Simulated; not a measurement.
# CsCl, PBE: a self-consistent calculation at fixed positions

Program: an electronic-structure code (development build), plane waves with its own PAW datasets. The cell is a known structure type with other elements put in, at an estimated volume. It was generated, and needn't be a real material.

## Input

Lengths are in Å, energies in eV and positions fractional. Keys for the starting density, mixing and convergence are left out.

```yaml
crystal:
  lattice:
    - [0.0, 3.392286, 3.392286]
    - [3.392286, 0.0, 3.392286]
    - [3.392286, 3.392286, 0.0]
  atoms:
    - { symbol: Cs, position: [0.0, 0.0, 0.0] }
    - { symbol: Cl, position: [0.5, 0.5, 0.5] }
kpoints:
  mp_grid: { grid: [5, 5, 5], shift: [0.0, 0.0, 0.0] }
magnetization:
  spin_polarized: false
scf:
  occupations: { method: cold, width: 0.0818 }
  lower_state_search: "off"
hamiltonian:
  pseudopotentials: { kind: paw }
  xc: pbe
basis:
  ecutwfc: 420
```

## Result

- Free energy: -6754.1674 eV per cell, -3377.0837 eV per atom (its zero depends on the PAW datasets)
- Energy extrapolated to zero smearing: -6754.1674 eV per cell
- Valence electrons: 16
- k-points at the start of the run: 10
- Spin: not polarised

Electrons near each atom are the smooth valence density's integral over a sphere (radii in Å: Cs 1.40, Cl 1.28). The spheres may overlap, only waves up to 11 Å⁻¹ are summed, and the values aren't ionic charges.

| Atom | Electrons |
|---|---|
| Cs 1 | 6.71 |
| Cl 2 | 6.23 |

Long-wave Fourier components of the smooth valence density, as its integral over the cell times exp(-iG·r), in electrons:

| h k l | d, Å | Re | Im |
|---|---|---|---|
| 0 0 1 | 3.917 | -0.25 | 0.00 |
| 0 1 0 | 3.917 | -0.25 | 0.00 |
| 1 0 0 | 3.917 | -0.25 | 0.00 |
| 1 1 1 | 3.917 | -0.25 | 0.00 |
| 0 1 1 | 3.392 | 7.98 | 0.00 |
| 1 0 1 | 3.392 | 7.98 | 0.00 |
| 1 1 0 | 3.392 | 7.98 | 0.00 |
| 0 1 -1 | 2.399 | 3.93 | 0.00 |
| 1 0 -1 | 2.399 | 3.93 | 0.00 |
| 1 1 2 | 2.399 | 3.93 | 0.00 |
| 1 2 1 | 2.399 | 3.93 | 0.00 |
| 1 -1 0 | 2.399 | 3.93 | 0.00 |
| 2 1 1 | 2.399 | 3.93 | 0.00 |
| 1 1 -1 | 2.046 | -0.72 | 0.00 |

This state isn't known to be the ground state.
